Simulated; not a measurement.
# S3Bi2, PBE: a self-consistent calculation at fixed positions

Program: an electronic-structure code (development build), plane waves with its own PAW datasets. The cell is a known structure type with other elements put in, then strained and with its atoms displaced. It was generated, and needn't be a real material.

## Input

Lengths are in Å, energies in eV and positions fractional. Keys for the starting density, mixing and convergence are left out.

```yaml
crystal:
  lattice:
    - [-0.021694, 4.139635, 0.055412]
    - [4.048391, -0.021694, -0.005317]
    - [2.021693, 1.972007, -6.452542]
  atoms:
    - { symbol: S, position: [0.996273, 0.001477, 0.001977] }
    - { symbol: Bi, position: [0.357798, 0.363369, 0.290282] }
    - { symbol: Bi, position: [0.653567, 0.656541, 0.696263] }
    - { symbol: S, position: [0.503648, 0.000478, 0.002529] }
    - { symbol: S, position: [0.989773, 0.498263, 0.004008] }
kpoints:
  mp_grid: { grid: [5, 5, 3], shift: [0.0, 0.5, 0.0] }
magnetization:
  spin_polarized: false
scf:
  occupations: { method: fermi_dirac }
  lower_state_search: "off"
hamiltonian:
  pseudopotentials: { kind: paw }
  xc: pbe
basis:
  ecutwfc: 420
```

## Result

- Free energy: -27494.6063 eV per cell, -5498.9213 eV per atom (its zero depends on the PAW datasets)
- Energy extrapolated to zero smearing: -27494.5481 eV per cell
- Valence electrons: 48
- k-points at the start of the run: 38
- Spin: not polarised

Electrons near each atom are the smooth valence density's integral over a sphere (radii in Å: S 1.32, Bi 1.40). The spheres may overlap, only waves up to 11 Å⁻¹ are summed, and the values aren't ionic charges.

| Atom | Electrons |
|---|---|
| S 1 | 6.36 |
| Bi 2 | 12.76 |
| Bi 3 | 12.72 |
| S 4 | 5.88 |
| S 5 | 5.99 |

Long-wave Fourier components of the smooth valence density, as its integral over the cell times exp(-iG·r), in electrons:

| h k l | d, Å | Re | Im |
|---|---|---|---|
| 0 0 1 | 6.476 | 7.53 | -0.56 |
| 1 0 0 | 3.973 | -8.31 | 0.84 |
| 1 0 1 | 3.912 | -8.11 | 0.24 |
| 0 1 1 | 3.866 | -7.95 | 0.14 |
| 0 1 0 | 3.861 | -8.30 | 0.66 |
| 0 0 2 | 3.238 | -5.34 | -1.51 |
| 1 0 -1 | 3.028 | 17.4 | -0.81 |
| 0 1 2 | 2.957 | 17.1 | 0.25 |
| 0 1 -1 | 2.950 | 16.8 | -1.56 |
| 1 0 2 | 2.948 | 17.0 | 0.88 |
| 1 -1 0 | 2.909 | 12.7 | 0.40 |
| 1 1 1 | 2.879 | 12.6 | -0.86 |
| 1 -1 -1 | 2.674 | -6.16 | 0.00 |
| 1 1 0 | 2.647 | -5.72 | 0.30 |

This state isn't known to be the ground state.
